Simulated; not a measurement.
# TaGa2, LDA: a self-consistent calculation at fixed positions

Program: an electronic-structure code (development build), plane waves with its own PAW datasets. The cell is a known structure type with other elements put in, at an estimated volume. It was generated, and needn't be a real material.

## Input

Lengths are in Å, energies in eV and positions fractional. Keys for the starting density, mixing and convergence are left out.

```yaml
crystal:
  lattice:
    - [0.0, 2.964557, 2.964557]
    - [2.964557, 0.0, 2.964557]
    - [2.964557, 2.964557, 0.0]
  atoms:
    - { symbol: Ta, position: [0.0, 0.0, 0.0] }
    - { symbol: Ga, position: [0.25, 0.25, 0.25] }
    - { symbol: Ga, position: [0.75, 0.75, 0.75] }
kpoints:
  mp_grid: { grid: [5, 5, 5], shift: [0.0, 0.0, 0.0] }
magnetization:
  spin_polarized: false
scf:
  occupations: { method: fermi_dirac, width: 0.0351 }
  lower_state_search: "off"
hamiltonian:
  pseudopotentials: { kind: paw }
  xc: lda
basis:
  ecutwfc: 420
```

## Result

- Free energy: -17095.1137 eV per cell, -5698.3712 eV per atom (its zero depends on the PAW datasets)
- Energy extrapolated to zero smearing: -17095.1099 eV per cell
- Valence electrons: 39
- k-points at the start of the run: 10
- Spin: not polarised

Electrons near each atom are the smooth valence density's integral over a sphere (radii in Å: Ta 1.40, Ga 1.40). The spheres may overlap, only waves up to 11 Å⁻¹ are summed, and the values aren't ionic charges.

| Atom | Electrons |
|---|---|
| Ta 1 | 11.68 |
| Ga 2 | 12.46 |
| Ga 3 | 12.46 |

Long-wave Fourier components of the smooth valence density, as its integral over the cell times exp(-iG·r), in electrons:

| h k l | d, Å | Re | Im |
|---|---|---|---|
| 0 0 1 | 3.423 | 7.55 | 0.00 |
| 0 1 0 | 3.423 | 7.55 | 0.00 |
| 1 0 0 | 3.423 | 7.55 | 0.00 |
| 1 1 1 | 3.423 | 7.55 | 0.00 |
| 0 1 1 | 2.965 | -11.6 | 0.00 |
| 1 0 1 | 2.965 | -11.6 | 0.00 |
| 1 1 0 | 2.965 | -11.6 | 0.00 |
| 0 1 -1 | 2.096 | 18.1 | 0.00 |
| 1 0 -1 | 2.096 | 18.1 | 0.00 |
| 1 1 2 | 2.096 | 18.1 | 0.00 |
| 1 2 1 | 2.096 | 18.1 | 0.00 |
| 1 -1 0 | 2.096 | 18.1 | 0.00 |
| 2 1 1 | 2.096 | 18.1 | 0.00 |
| 0 1 2 | 1.788 | 2.64 | 0.00 |

This state isn't known to be the ground state.
